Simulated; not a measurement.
# Pd3Cd3Pr3, r2SCAN: a self-consistent calculation at fixed positions

Program: an electronic-structure code (development build), plane waves with its own PAW datasets. The cell is a slab in vacuum. It was generated, and needn't be a real material.

## Input

Lengths are in Å, energies in eV and positions fractional. Keys for the starting density, mixing and convergence are left out.

```yaml
crystal:
  lattice:
    - [7.568853, 0.0, 0.0]
    - [-3.822633, 6.552503, 0.0]
    - [0.0, 0.0, 13.990839]
  atoms:
    - { symbol: Pd, position: [0.344539, 0.674779, 0.21841] }
    - { symbol: Pd, position: [0.664778, 0.332506, 0.218389] }
    - { symbol: Cd, position: [0.244564, 0.99274, 0.209188] }
    - { symbol: Cd, position: [0.751741, 0.746848, 0.213955] }
    - { symbol: Cd, position: [0.988792, 0.242977, 0.212101] }
    - { symbol: Pd, position: [0.99441, 0.999396, 0.072116] }
    - { symbol: Pr, position: [0.594337, 0.003535, 0.06981] }
    - { symbol: Pr, position: [0.409274, 0.411641, 0.071429] }
    - { symbol: Pr, position: [0.99494, 0.581123, 0.072426] }
kpoints:
  mp_grid: { grid: [3, 3, 1], shift: [0.0, 0.5, 0.0] }
magnetization:
  spin_polarized: false
scf:
  occupations: { method: fermi_dirac }
  lower_state_search: standard
hamiltonian:
  pseudopotentials: { kind: paw }
  xc: r2scan
basis:
  ecutwfc: 500
```

## Result

- Free energy: -66602.1437 eV per cell, -7400.2382 eV per atom (its zero depends on the PAW datasets)
- Energy extrapolated to zero smearing: -66601.5620 eV per cell
- Valence electrons: 153
- k-points at the start of the run: 5
- Spin: not polarised

Electrons near each atom are the smooth valence density's integral over a sphere (radii in Å: Pd 1.40, Cd 1.40, Pr 1.40). The spheres may overlap, only waves up to 11 Å⁻¹ are summed, and the values aren't ionic charges.

| Atom | Electrons |
|---|---|
| Pd 1 | 17.19 |
| Pd 2 | 17.20 |
| Cd 3 | 18.75 |
| Cd 4 | 18.76 |
| Cd 5 | 18.75 |
| Pd 6 | 17.28 |
| Pr 7 | 10.37 |
| Pr 8 | 10.36 |
| Pr 9 | 10.36 |

Long-wave Fourier components of the smooth valence density, as the integral over the cell of the density times exp(-iG·r), in electrons:

| h k l | d, Å | Re | Im |
|---|---|---|---|
| 0 0 1 | 13.991 | 70.2 | -115 |
| 0 0 2 | 6.995 | -49.1 | -76.9 |
| 1 -1 0 | 6.571 | 10.6 | 0.46 |
| 0 1 0 | 6.553 | 11.9 | 0.62 |
| 1 0 0 | 6.538 | 10.8 | 2.92 |
| 1 -1 1 | 5.947 | 8.92 | -4.79 |
| 1 -1 -1 | 5.947 | 8.99 | 5.62 |
| 0 1 1 | 5.934 | 10.7 | -6.73 |
| 0 1 -1 | 5.934 | 8.72 | 5.85 |
| 1 0 1 | 5.923 | 11.7 | -4.45 |
| 1 0 -1 | 5.923 | 7.13 | 6.21 |
| 1 -1 2 | 4.789 | 4.39 | -7.59 |
| 1 -1 -2 | 4.789 | 4.74 | 9.00 |
| 0 1 2 | 4.782 | 3.69 | -11.0 |

This state isn't known to be the ground state. Spin polarisation was switched off, and a magnetic state may lie much lower.
